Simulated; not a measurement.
# V2O2, r2SCAN: a self-consistent calculation at fixed positions

Program: an electronic-structure code (development build), plane waves with its own PAW datasets. The cell is a known structure type with other elements put in, at an estimated volume. It was generated, and needn't be a real material.

## Input

Lengths are in Å, energies in eV and positions fractional. Keys for the starting density, mixing and convergence are left out.

```yaml
crystal:
  lattice:
    - [4.36601483, 2.18300741, 2.18300741]
    - [2.18300741, 4.36601483, 2.18300741]
    - [2.18300741, 2.18300741, 4.36601483]
  atoms:
    - { symbol: V, position: [0.0, 0.0, 0.0], spin: 3.0 }
    - { symbol: V, position: [0.5, 0.5, 0.5], spin: -3.0 }
    - { symbol: O, position: [0.25, 0.25, 0.25] }
    - { symbol: O, position: [0.75, 0.75, 0.75] }
kpoints:
  mp_grid: { grid: [7, 7, 7], shift: [0.0, 0.0, 0.0] }
magnetization:
  spin_polarized: true
scf:
  occupations: { method: gaussian, width: 0.0608 }
hamiltonian:
  pseudopotentials: { kind: paw }
  xc: r2scan
basis:
  ecutwfc: 500
```

## Result

- Free energy: -6974.7216 eV per cell, -1743.6804 eV per atom (its zero depends on the PAW datasets)
- Energy extrapolated to zero smearing: -6974.7216 eV per cell
- Valence electrons: 38
- k-points at the start of the run: 44
- Spin: collinear
- Total spin moment of the cell: about 0.0 μB

Electrons near each atom are the smooth valence density's integral over a sphere (radii in Å: V 1.40, O 0.95). The spheres may overlap, only waves up to 11 Å⁻¹ are summed, and the values aren't ionic charges. The spin moments are the program's own, from other spheres that don't overlap.

| Atom | Electrons | Spin moment, μB |
|---|---|---|
| V 1 | 12.27 | 2.21 |
| V 2 | 12.27 | -2.21 |
| O 3 | 5.77 | 0.00 |
| O 4 | 5.77 | 0.00 |

Long-wave Fourier components of the smooth valence density, as its integral over the cell times exp(-iG·r), in electrons:

| h k l | d, Å | Re | Im |
|---|---|---|---|
| 1 0 1 | 2.521 | 6.83 | 0.00 |
| 1 1 0 | 2.521 | 6.83 | 0.00 |
| 0 1 1 | 2.521 | 6.83 | 0.00 |
| 2 2 2 | 2.521 | 6.85 | 0.00 |
| 1 2 1 | 2.183 | 19.6 | 0.00 |
| 2 1 1 | 2.183 | 19.6 | 0.00 |
| 1 1 2 | 2.183 | 19.6 | 0.00 |
| 0 1 -1 | 1.544 | 11.9 | 0.00 |
| 1 0 -1 | 1.544 | 11.9 | 0.00 |
| 1 -1 0 | 1.544 | 11.9 | 0.00 |
| 3 3 2 | 1.544 | 11.9 | 0.00 |
| 3 2 3 | 1.544 | 11.9 | 0.00 |
| 2 3 3 | 1.544 | 11.9 | 0.00 |
| 2 0 0 | 1.316 | 3.18 | 0.00 |

This state isn't known to be the ground state.
